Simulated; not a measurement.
# Ga, PBE: a self-consistent calculation at fixed positions

Program: an electronic-structure code (development build), plane waves with its own PAW datasets. The system is an isolated atom, molecule or cluster in a periodic box.

## Input

Lengths are in Å, energies in eV and positions fractional. Keys for the starting density, mixing and convergence are left out.

```yaml
crystal:
  lattice:
    - [8.782593, 0.0, 0.0]
    - [0.0, 8.845774, 0.0]
    - [0.0, 0.0, 11.287872]
  atoms:
    - { symbol: Ga, position: [0.320232, 0.736233, 0.376189] }
kpoints:
  mp_grid: { grid: [1, 1, 1], shift: [0.0, 0.0, 0.0] }
magnetization:
  spin_polarized: false
scf:
  occupations: { method: fermi_dirac }
  lower_state_search: "off"
hamiltonian:
  pseudopotentials: { kind: paw }
  xc: pbe
basis:
  ecutwfc: 420
```

## Result

- Free energy: -3780.3705 eV per cell, -3780.3705 eV per atom (its zero depends on the PAW datasets)
- Energy extrapolated to zero smearing: -3780.2358 eV per cell
- Valence electrons: 13
- k-points at the start of the run: 1
- Spin: not polarised

Electrons near each atom are the smooth valence density's integral over a sphere (radii in Å: Ga 1.40). The spheres may overlap, only waves up to 11 Å⁻¹ are summed, and the values aren't ionic charges.

| Atom | Electrons |
|---|---|
| Ga 1 | 11.49 |

Long-wave Fourier components of the smooth valence density, as its integral over the cell times exp(-iG·r), in electrons:

| h k l | d, Å | Re | Im |
|---|---|---|---|
| 0 0 1 | 11.288 | -8.91 | -8.78 |
| 0 1 0 | 8.846 | -1.06 | 12.2 |
| 1 0 0 | 8.783 | -5.23 | -11.1 |
| 0 1 1 | 6.963 | 9.02 | -7.69 |
| 0 1 -1 | 6.963 | -7.56 | -9.13 |
| 1 0 1 | 6.932 | -3.91 | 11.2 |
| 1 0 -1 | 6.932 | 11.1 | 4.08 |
| 1 1 0 | 6.232 | 10.9 | -4.04 |
| 1 -1 0 | 6.232 | -10.0 | 5.86 |
| 0 0 2 | 5.644 | 0.17 | 11.3 |
| 1 1 1 | 5.456 | -10.3 | -4.63 |
| 1 1 -1 | 5.456 | -4.79 | 10.2 |
| 1 -1 1 | 5.456 | 10.9 | 2.79 |
| 1 -1 -1 | 5.456 | 2.96 | -10.9 |

This state isn't known to be the ground state.
